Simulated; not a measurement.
# OsF5K, PBE: a self-consistent calculation at fixed positions

Program: an electronic-structure code (development build), plane waves with its own PAW datasets. The cell is a crystal's, with a point defect. It was generated, and needn't be a real material.

## Input

Lengths are in Å, energies in eV and positions fractional. Keys for the starting density, mixing and convergence are left out.

```yaml
crystal:
  lattice:
    - [4.812697, 0.046029, -0.11082]
    - [-0.555857, 5.073281, 0.006493]
    - [-0.716871, -0.738521, 4.842221]
  atoms:
    - { symbol: Os, position: [0.001915, 0.994404, 0.992462] }
    - { symbol: F, position: [0.101506, 0.724039, 0.783384] }
    - { symbol: F, position: [0.784484, 0.102582, 0.715647] }
    - { symbol: F, position: [0.286014, 0.210352, 0.895453] }
    - { symbol: F, position: [0.905627, 0.28011, 0.218674] }
    - { symbol: F, position: [0.193036, 0.891202, 0.274151] }
    - { symbol: K, position: [0.506975, 0.510096, 0.506826] }
kpoints:
  mp_grid: { grid: [4, 4, 4], shift: [0.5, 0.0, 0.0] }
magnetization:
  spin_polarized: false
scf:
  occupations: { method: fermi_dirac }
  lower_state_search: "off"
hamiltonian:
  pseudopotentials: { kind: paw }
  xc: pbe
total_charge: 1
basis:
  ecutwfc: 420
```

## Result

- Free energy: -16965.8527 eV per cell, -2423.6932 eV per atom (its zero depends on the PAW datasets)
- Energy extrapolated to zero smearing: -16965.7181 eV per cell
- Valence electrons: 59
- k-points at the start of the run: 32
- Spin: not polarised

Electrons near each atom are the smooth valence density's integral over a sphere (radii in Å: Os 1.40, F 0.96, K 1.40). The spheres may overlap, only waves up to 11 Å⁻¹ are summed, and the values aren't ionic charges.

| Atom | Electrons |
|---|---|
| Os 1 | 16.61 |
| F 2 | 6.78 |
| F 3 | 6.78 |
| F 4 | 6.69 |
| F 5 | 6.71 |
| F 6 | 6.83 |
| K 7 | 7.77 |

Long-wave Fourier components of the smooth valence density, as its integral over the cell times exp(-iG·r), in electrons:

| h k l | d, Å | Re | Im |
|---|---|---|---|
| 0 1 0 | 5.020 | 14.8 | -5.29 |
| 0 0 1 | 4.824 | 10.5 | 4.73 |
| 1 0 0 | 4.708 | 17.8 | -6.07 |
| 0 1 -1 | 3.775 | 16.5 | -5.84 |
| 1 0 -1 | 3.730 | 17.7 | -3.99 |
| 1 -1 0 | 3.670 | 8.62 | -3.20 |
| 0 1 1 | 3.242 | 13.0 | -2.79 |
| 1 1 0 | 3.239 | 23.1 | 0.14 |
| 1 0 1 | 3.096 | 13.7 | -6.56 |
| 1 1 -1 | 3.021 | 14.6 | 3.38 |
| 1 -1 -1 | 2.969 | 7.50 | -5.86 |
| 1 -1 1 | 2.875 | 5.63 | 0.24 |
| 0 2 0 | 2.510 | 0.42 | -2.07 |
| 1 1 1 | 2.447 | -15.1 | -2.46 |

This state isn't known to be the ground state.
